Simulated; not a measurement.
# Mg2Bi2Yb, PBE: a self-consistent calculation at fixed positions

Program: an electronic-structure code (development build), plane waves with its own PAW datasets. The cell is a crystal's, with a point defect. It was generated, and needn't be a real material.

## Input

Lengths are in Å, energies in eV and positions fractional. Keys for the starting density, mixing and convergence are left out.

```yaml
crystal:
  lattice:
    - [2.209715, 3.875128, 0.150612]
    - [-2.326255, 3.942412, -0.024965]
    - [0.284044, 0.117358, 7.631126]
  atoms:
    - { symbol: Mg, position: [0.97013, 0.030776, 0.991882] }
    - { symbol: Bi, position: [0.68931, 0.660279, 0.26114] }
    - { symbol: Bi, position: [0.347834, 0.308445, 0.757329] }
    - { symbol: Mg, position: [0.687001, 0.679133, 0.651438] }
    - { symbol: Yb, position: [0.310315, 0.344153, 0.39041] }
kpoints:
  mp_grid: { grid: [5, 5, 3], shift: [0.5, 0.5, 0.0] }
magnetization:
  spin_polarized: true
scf:
  occupations: { method: gaussian, width: 0.094 }
hamiltonian:
  pseudopotentials: { kind: paw }
  xc: pbe
basis:
  ecutwfc: 420
```

## Result

- Free energy: -42435.6804 eV per cell, -8487.1361 eV per atom (its zero depends on the PAW datasets)
- Energy extrapolated to zero smearing: -42435.6770 eV per cell
- Valence electrons: 74
- k-points at the start of the run: 38
- Spin: collinear, with every site's spin moment under 0.01 μB

Electrons near each atom are the smooth valence density's integral over a sphere (radii in Å: Mg 1.40, Bi 1.40, Yb 1.40). The spheres may overlap, only waves up to 11 Å⁻¹ are summed, and the values aren't ionic charges.

| Atom | Electrons |
|---|---|
| Mg 1 | 8.68 |
| Bi 2 | 13.21 |
| Bi 3 | 13.17 |
| Mg 4 | 9.12 |
| Yb 5 | 22.34 |

Long-wave Fourier components of the smooth valence density, as its integral over the cell times exp(-iG·r), in electrons:

| h k l | d, Å | Re | Im |
|---|---|---|---|
| 0 0 1 | 7.611 | -13.7 | -6.19 |
| 0 1 0 | 3.970 | -15.4 | -11.0 |
| 1 1 0 | 3.906 | -19.6 | 9.79 |
| 1 0 0 | 3.863 | -11.8 | -7.57 |
| 0 0 2 | 3.806 | -11.0 | 13.9 |
| 0 1 -1 | 3.595 | 15.5 | -0.60 |
| 1 0 1 | 3.564 | 14.2 | 9.56 |
| 1 1 1 | 3.523 | 17.1 | -4.34 |
| 0 1 1 | 3.450 | 18.5 | 10.7 |
| 1 1 -1 | 3.429 | 19.3 | -10.1 |
| 1 0 -1 | 3.336 | 14.4 | 8.70 |
| 1 0 2 | 2.829 | 33.3 | -7.75 |
| 0 1 -2 | 2.819 | -6.25 | 0.78 |
| 1 1 2 | 2.772 | -2.57 | -0.70 |

This state isn't known to be the ground state.
